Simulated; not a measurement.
# O9B3Ca2Na2, r2SCAN: a self-consistent calculation at fixed positions

Program: an electronic-structure code (development build), plane waves with its own PAW datasets. The cell is a known structure type with other elements put in, then strained and with its atoms displaced. It was generated, and needn't be a real material.

## Input

Lengths are in Å, energies in eV and positions fractional. Keys for the starting density, mixing and convergence are left out.

```yaml
crystal:
  lattice:
    - [-4.825727, 0.063837, 0.222665]
    - [-0.088537, -5.805816, 3.609649]
    - [-0.230642, 5.671732, 3.401425]
  atoms:
    - { symbol: O, position: [0.488434, 0.89415, 0.273583] }
    - { symbol: O, position: [0.507904, 0.265618, 0.877681] }
    - { symbol: O, position: [0.268531, 0.880134, 0.576251] }
    - { symbol: O, position: [0.724717, 0.558216, 0.88744] }
    - { symbol: O, position: [0.739859, 0.888702, 0.566559] }
    - { symbol: O, position: [0.252867, 0.570435, 0.876453] }
    - { symbol: B, position: [0.493064, 0.88058, 0.466915] }
    - { symbol: B, position: [0.511158, 0.473361, 0.885223] }
    - { symbol: O, position: [0.996997, 0.063451, 0.051807] }
    - { symbol: O, position: [0.995119, 0.207222, 0.408599] }
    - { symbol: O, position: [0.00614, 0.404552, 0.207525] }
    - { symbol: B, position: [0.991278, 0.238754, 0.23714] }
    - { symbol: Ca, position: [0.007492, 0.221209, 0.774473] }
    - { symbol: Ca, position: [0.998585, 0.784013, 0.20922] }
    - { symbol: Na, position: [0.483389, 0.919077, 0.922169] }
    - { symbol: Na, position: [0.005308, 0.620089, 0.617259] }
kpoints:
  mp_grid: { grid: [4, 3, 3], shift: [0.5, 0.5, 0.0] }
magnetization:
  spin_polarized: false
scf:
  occupations: { method: gaussian, width: 0.2606 }
  lower_state_search: "off"
hamiltonian:
  pseudopotentials: { kind: paw }
  xc: r2scan
basis:
  ecutwfc: 500
```

## Result

- Free energy: -12217.9767 eV per cell, -763.6235 eV per atom (its zero depends on the PAW datasets)
- Energy extrapolated to zero smearing: -12217.8028 eV per cell
- Valence electrons: 101
- k-points at the start of the run: 18
- Spin: not polarised

Electrons near each atom are the smooth valence density's integral over a sphere (radii in Å: O 0.95, B 1.15, Ca 1.40, Na 1.40). The spheres may overlap, only waves up to 11 Å⁻¹ are summed, and the values aren't ionic charges.

| Atom | Electrons |
|---|---|
| O 1 | 5.86 |
| O 2 | 5.76 |
| O 3 | 5.94 |
| O 4 | 6.03 |
| O 5 | 5.80 |
| O 6 | 5.82 |
| B 7 | 6.11 |
| B 8 | 6.08 |
| O 9 | 5.89 |
| O 10 | 5.93 |
| O 11 | 5.92 |
| B 12 | 7.24 |
| Ca 13 | 8.51 |
| Ca 14 | 8.51 |
| Na 15 | 8.31 |
| Na 16 | 8.43 |

Long-wave Fourier components of the smooth valence density, as its integral over the cell times exp(-iG·r), in electrons:

| h k l | d, Å | Re | Im |
|---|---|---|---|
| 0 1 0 | 6.072 | 8.03 | 7.29 |
| 0 0 1 | 5.865 | 7.64 | 8.71 |
| 0 1 -1 | 5.734 | -8.67 | 0.77 |
| 1 0 0 | 4.809 | 16.7 | -1.30 |
| 1 0 1 | 3.898 | -8.68 | -9.78 |
| 1 1 0 | 3.896 | -8.61 | -10.5 |
| 1 -1 1 | 3.737 | 8.68 | -1.81 |
| 1 -1 0 | 3.656 | -11.4 | 8.93 |
| 1 1 -1 | 3.635 | 8.66 | -1.74 |
| 1 0 -1 | 3.562 | -10.2 | 8.90 |
| 0 1 1 | 3.493 | -3.38 | -14.1 |
| 0 2 -1 | 3.410 | -3.94 | -8.23 |
| 0 1 -2 | 3.300 | -4.25 | 9.64 |
| 0 2 0 | 3.036 | -1.62 | 7.23 |

This state isn't known to be the ground state.
